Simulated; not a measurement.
# Hg6P2Cl6, a composed functional: a self-consistent calculation at fixed positions

Program: an electronic-structure code (development build), plane waves with its own PAW datasets. The cell is a known structure type with other elements put in, then strained and with its atoms displaced. It was generated, and needn't be a real material.

## Input

Lengths are in Å, energies in eV and positions fractional. Keys for the starting density, mixing and convergence are left out.

```yaml
crystal:
  lattice:
    - [3.928715, 6.655822, 0.139838]
    - [-3.975241, 6.682684, 0.078045]
    - [0.057745, 0.117554, 7.030867]
  atoms:
    - { symbol: Hg, position: [0.00801, 0.993533, 0.507981] }
    - { symbol: Hg, position: [0.501422, 0.508347, 0.989385] }
    - { symbol: Hg, position: [0.002159, 0.494166, 0.994154] }
    - { symbol: Hg, position: [0.50139, 0.001512, 0.007133] }
    - { symbol: Hg, position: [0.329366, 0.333123, 0.498688] }
    - { symbol: Hg, position: [0.662189, 0.673405, 0.511772] }
    - { symbol: P, position: [0.326699, 0.336455, 0.839586] }
    - { symbol: P, position: [0.665239, 0.663362, 0.158737] }
    - { symbol: Cl, position: [0.156014, 0.168397, 0.335604] }
    - { symbol: Cl, position: [0.676552, 0.171304, 0.334064] }
    - { symbol: Cl, position: [0.175715, 0.657298, 0.336412] }
    - { symbol: Cl, position: [0.827627, 0.838085, 0.66563] }
    - { symbol: Cl, position: [0.331036, 0.830443, 0.672958] }
    - { symbol: Cl, position: [0.84071, 0.332339, 0.670343] }
kpoints:
  mp_grid: { grid: [3, 3, 3], shift: [0.0, 0.5, 0.5] }
magnetization:
  spin_polarized: false
scf:
  occupations: { method: fermi_dirac }
  lower_state_search: "off"
hamiltonian:
  pseudopotentials: { kind: paw }
  xc: { exchange: { pbe: 0.89, rpw86: 0.11 }, correlation: pbe }
basis:
  ecutwfc: 420
```

## Result

- Free energy: -90940.3491 eV per cell, -6495.7392 eV per atom (its zero depends on the PAW datasets)
- Energy extrapolated to zero smearing: -90940.3489 eV per cell
- Valence electrons: 172
- k-points at the start of the run: 14
- Spin: not polarised

Electrons near each atom are the smooth valence density's integral over a sphere (radii in Å: Hg 1.40, P 1.39, Cl 1.28). The spheres may overlap, only waves up to 11 Å⁻¹ are summed, and the values aren't ionic charges.

| Atom | Electrons |
|---|---|
| Hg 1 | 18.62 |
| Hg 2 | 18.54 |
| Hg 3 | 18.58 |
| Hg 4 | 18.52 |
| Hg 5 | 18.61 |
| Hg 6 | 18.59 |
| P 7 | 4.58 |
| P 8 | 4.52 |
| Cl 9 | 6.26 |
| Cl 10 | 6.21 |
| Cl 11 | 6.24 |
| Cl 12 | 6.26 |
| Cl 13 | 6.26 |
| Cl 14 | 6.23 |

Long-wave Fourier components of the smooth valence density, as its integral over the cell times exp(-iG·r), in electrons:

| h k l | d, Å | Re | Im |
|---|---|---|---|
| 0 0 1 | 7.027 | -13.9 | 3.43 |
| 0 1 0 | 6.820 | -15.8 | 0.79 |
| 1 0 0 | 6.777 | -15.4 | -1.24 |
| 1 1 0 | 6.666 | -15.8 | -2.05 |
| 1 0 1 | 4.955 | -25.1 | 1.74 |
| 1 1 1 | 4.918 | -16.4 | -0.25 |
| 0 1 1 | 4.902 | -26.0 | -2.25 |
| 0 1 -1 | 4.887 | -16.7 | 1.06 |
| 1 0 -1 | 4.805 | -17.2 | 0.85 |
| 1 1 -1 | 4.758 | -24.5 | -1.82 |
| 1 -1 0 | 3.951 | 25.6 | 3.23 |
| 1 2 0 | 3.886 | 25.5 | 2.59 |
| 2 1 0 | 3.862 | 25.4 | -0.07 |
| 0 0 2 | 3.514 | 68.6 | -1.20 |

This state isn't known to be the ground state.
